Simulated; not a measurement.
# SiOHCl, r2SCAN: a self-consistent calculation at fixed positions

Program: an electronic-structure code (development build), plane waves with its own PAW datasets. The system is an isolated atom, molecule or cluster in a periodic box.

## Input

Lengths are in Å, energies in eV and positions fractional. Keys for the starting density, mixing and convergence are left out.

```yaml
crystal:
  lattice:
    - [12.255773, 0.0, 0.0]
    - [0.0, 12.255773, 0.0]
    - [0.0, 0.0, 12.255773]
  atoms:
    - { symbol: Si, position: [0.5, 0.5, 0.5] }
    - { symbol: O, position: [0.608355099, 0.5, 0.575169239] }
    - { symbol: H, position: [0.594914439, 0.5, 0.653234271] }
    - { symbol: Cl, position: [0.371110937, 0.5, 0.589414277] }
kpoints:
  mp_grid: { grid: [1, 1, 1], shift: [0.0, 0.0, 0.0] }
magnetization:
  spin_polarized: false
scf:
  occupations: { method: fermi_dirac }
  lower_state_search: "off"
hamiltonian:
  pseudopotentials: { kind: paw }
  xc: r2scan
basis:
  ecutwfc: 500
```

## Result

- Free energy: -2307.5676 eV per cell, -576.8919 eV per atom (its zero depends on the PAW datasets)
- Energy extrapolated to zero smearing: -2307.5676 eV per cell
- Valence electrons: 18
- k-points at the start of the run: 1
- Spin: not polarised

Electrons near each atom are the smooth valence density's integral over a sphere (radii in Å: Si 1.40, O 0.95, H 0.66, Cl 1.28). The spheres may overlap, only waves up to 11 Å⁻¹ are summed, and the values aren't ionic charges.

| Atom | Electrons |
|---|---|
| Si 1 | 4.55 |
| O 2 | 5.96 |
| H 3 | 1.03 |
| Cl 4 | 6.40 |

Long-wave Fourier components of the smooth valence density, as its integral over the cell times exp(-iG·r), in electrons:

| h k l | d, Å | Re | Im |
|---|---|---|---|
| 0 0 1 | 12.256 | -15.2 | 6.89 |
| 0 1 0 | 12.256 | -17.3 | 0.00 |
| 1 0 0 | 12.256 | -13.6 | -0.59 |
| 0 1 1 | 8.666 | 14.6 | -6.67 |
| 0 1 -1 | 8.666 | 14.6 | 6.67 |
| 1 0 1 | 8.666 | 12.0 | -4.55 |
| 1 0 -1 | 8.666 | 11.1 | 5.21 |
| 1 1 0 | 8.666 | 13.1 | 0.48 |
| 1 -1 0 | 8.666 | 13.1 | 0.48 |
| 1 1 1 | 7.076 | -11.5 | 4.49 |
| 1 1 -1 | 7.076 | -10.7 | -4.98 |
| 1 -1 1 | 7.076 | -11.5 | 4.49 |
| 1 -1 -1 | 7.076 | -10.7 | -4.98 |
| 0 0 2 | 6.128 | 8.47 | -10.6 |

This state isn't known to be the ground state.
